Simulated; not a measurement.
# Hg2Ag2S2, PBE: a self-consistent calculation at fixed positions

Program: an electronic-structure code (development build), plane waves with its own PAW datasets. The cell is a known structure type with other elements put in, at an estimated volume. It was generated, and needn't be a real material.

## Input

Lengths are in Å, energies in eV and positions fractional. Keys for the starting density, mixing and convergence are left out.

```yaml
crystal:
  lattice:
    - [2.2074, 3.598514, 0.0]
    - [2.2074, -3.598514, 0.0]
    - [0.0, 0.0, -8.665364]
  atoms:
    - { symbol: Hg, position: [0.4328, 0.5672, 0.7514] }
    - { symbol: Hg, position: [0.5672, 0.4328, 0.2514] }
    - { symbol: Ag, position: [0.995, 0.005, 0.5] }
    - { symbol: Ag, position: [0.005, 0.995, 0.0] }
    - { symbol: S, position: [0.7859, 0.2141, 0.7516] }
    - { symbol: S, position: [0.2141, 0.7859, 0.2516] }
kpoints:
  mp_grid: { grid: [5, 5, 2], shift: [0.5, 0.5, 0.5] }
magnetization:
  spin_polarized: false
scf:
  occupations: { method: fermi_dirac, width: 0.1171 }
  lower_state_search: "off"
hamiltonian:
  pseudopotentials: { kind: paw }
  xc: pbe
basis:
  ecutwfc: 420
```

## Result

- Free energy: -44609.9623 eV per cell, -7434.9937 eV per atom (its zero depends on the PAW datasets)
- Energy extrapolated to zero smearing: -44609.9021 eV per cell
- Valence electrons: 90
- k-points at the start of the run: 9
- Spin: not polarised

Electrons near each atom are the smooth valence density's integral over a sphere (radii in Å: Hg 1.40, Ag 1.40, S 1.32). The spheres may overlap, only waves up to 11 Å⁻¹ are summed, and the values aren't ionic charges.

| Atom | Electrons |
|---|---|
| Hg 1 | 18.68 |
| Hg 2 | 18.68 |
| Ag 3 | 17.90 |
| Ag 4 | 17.90 |
| S 5 | 5.38 |
| S 6 | 5.38 |

Long-wave Fourier components of the smooth valence density, as its integral over the cell times exp(-iG·r), in electrons:

| h k l | d, Å | Re | Im |
|---|---|---|---|
| 0 0 2 | 4.333 | -8.56 | 0.71 |
| 0 1 0 | 3.763 | 3.88 | 0.00 |
| 1 0 0 | 3.763 | 3.88 | 0.00 |
| 1 -1 0 | 3.599 | 41.0 | 0.00 |
| 0 1 1 | 3.452 | -5.11 | 0.91 |
| 0 1 -1 | 3.452 | 5.11 | 0.91 |
| 1 0 1 | 3.452 | 5.11 | -0.91 |
| 1 0 -1 | 3.452 | -5.11 | -0.91 |
| 1 -1 1 | 3.323 | -22.8 | -1.49 |
| 1 -1 -1 | 3.323 | 22.8 | -1.49 |
| 0 1 2 | 2.841 | 44.9 | -0.36 |
| 0 1 -2 | 2.841 | 44.9 | 0.36 |
| 1 0 2 | 2.841 | 44.9 | -0.36 |
| 1 0 -2 | 2.841 | 44.9 | 0.36 |

This state isn't known to be the ground state.
